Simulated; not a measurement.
# P2K6, PBE: a self-consistent calculation at fixed positions

Program: an electronic-structure code (development build), plane waves with its own PAW datasets. The cell is strained, with displaced atoms. It was generated, and needn't be a real material.

## Input

Lengths are in Å, energies in eV and positions fractional. Keys for the starting density, mixing and convergence are left out.

```yaml
crystal:
  lattice:
    - [2.727177, 4.958259, 0.127255]
    - [-3.013657, 5.123658, -0.027532]
    - [0.273346, 0.101674, 10.215519]
  atoms:
    - { symbol: P, position: [0.309879, 0.380946, 0.219053] }
    - { symbol: P, position: [0.663901, 0.632302, 0.763485] }
    - { symbol: K, position: [0.290136, 0.378811, 0.551134] }
    - { symbol: K, position: [0.671523, 0.63603, 0.066202] }
    - { symbol: K, position: [0.33827, 0.333217, 0.893848] }
    - { symbol: K, position: [0.63965, 0.690259, 0.436048] }
    - { symbol: K, position: [0.965759, 0.99667, 0.25403] }
    - { symbol: K, position: [0.962706, 0.006354, 0.739185] }
kpoints:
  mp_grid: { grid: [4, 4, 2], shift: [0.0, 0.0, 0.0] }
magnetization:
  spin_polarized: false
scf:
  occupations: { method: fermi_dirac }
  lower_state_search: "off"
hamiltonian:
  pseudopotentials: { kind: paw }
  xc: pbe
basis:
  ecutwfc: 420
```

## Result

- Free energy: -10739.5440 eV per cell, -1342.4430 eV per atom (its zero depends on the PAW datasets)
- Energy extrapolated to zero smearing: -10739.5274 eV per cell
- Valence electrons: 64
- k-points at the start of the run: 20
- Spin: not polarised

Electrons near each atom are the smooth valence density's integral over a sphere (radii in Å: P 1.39, K 1.40). The spheres may overlap, only waves up to 11 Å⁻¹ are summed, and the values aren't ionic charges.

| Atom | Electrons |
|---|---|
| P 1 | 4.17 |
| P 2 | 4.20 |
| K 3 | 7.84 |
| K 4 | 7.85 |
| K 5 | 7.85 |
| K 6 | 7.84 |
| K 7 | 7.86 |
| K 8 | 7.86 |

Long-wave Fourier components of the smooth valence density, as its integral over the cell times exp(-iG·r), in electrons:

| h k l | d, Å | Re | Im |
|---|---|---|---|
| 0 0 1 | 10.203 | -0.81 | 1.21 |
| 0 1 0 | 5.107 | -7.34 | 1.01 |
| 0 0 2 | 5.101 | -4.81 | 1.03 |
| 1 1 0 | 5.034 | -1.48 | 2.42 |
| 1 0 0 | 4.859 | -2.96 | 1.63 |
| 0 1 -1 | 4.637 | -5.97 | -0.79 |
| 1 1 1 | 4.554 | -2.90 | -1.49 |
| 0 1 1 | 4.500 | 3.80 | -2.18 |
| 1 0 1 | 4.487 | 2.38 | 1.44 |
| 1 1 -1 | 4.475 | 3.82 | -0.52 |
| 1 0 -1 | 4.293 | -4.75 | 2.07 |
| 0 1 -2 | 3.679 | -17.3 | 1.26 |
| 1 1 2 | 3.623 | -17.0 | -5.95 |
| 1 0 2 | 3.623 | -14.6 | -4.78 |

This state isn't known to be the ground state.
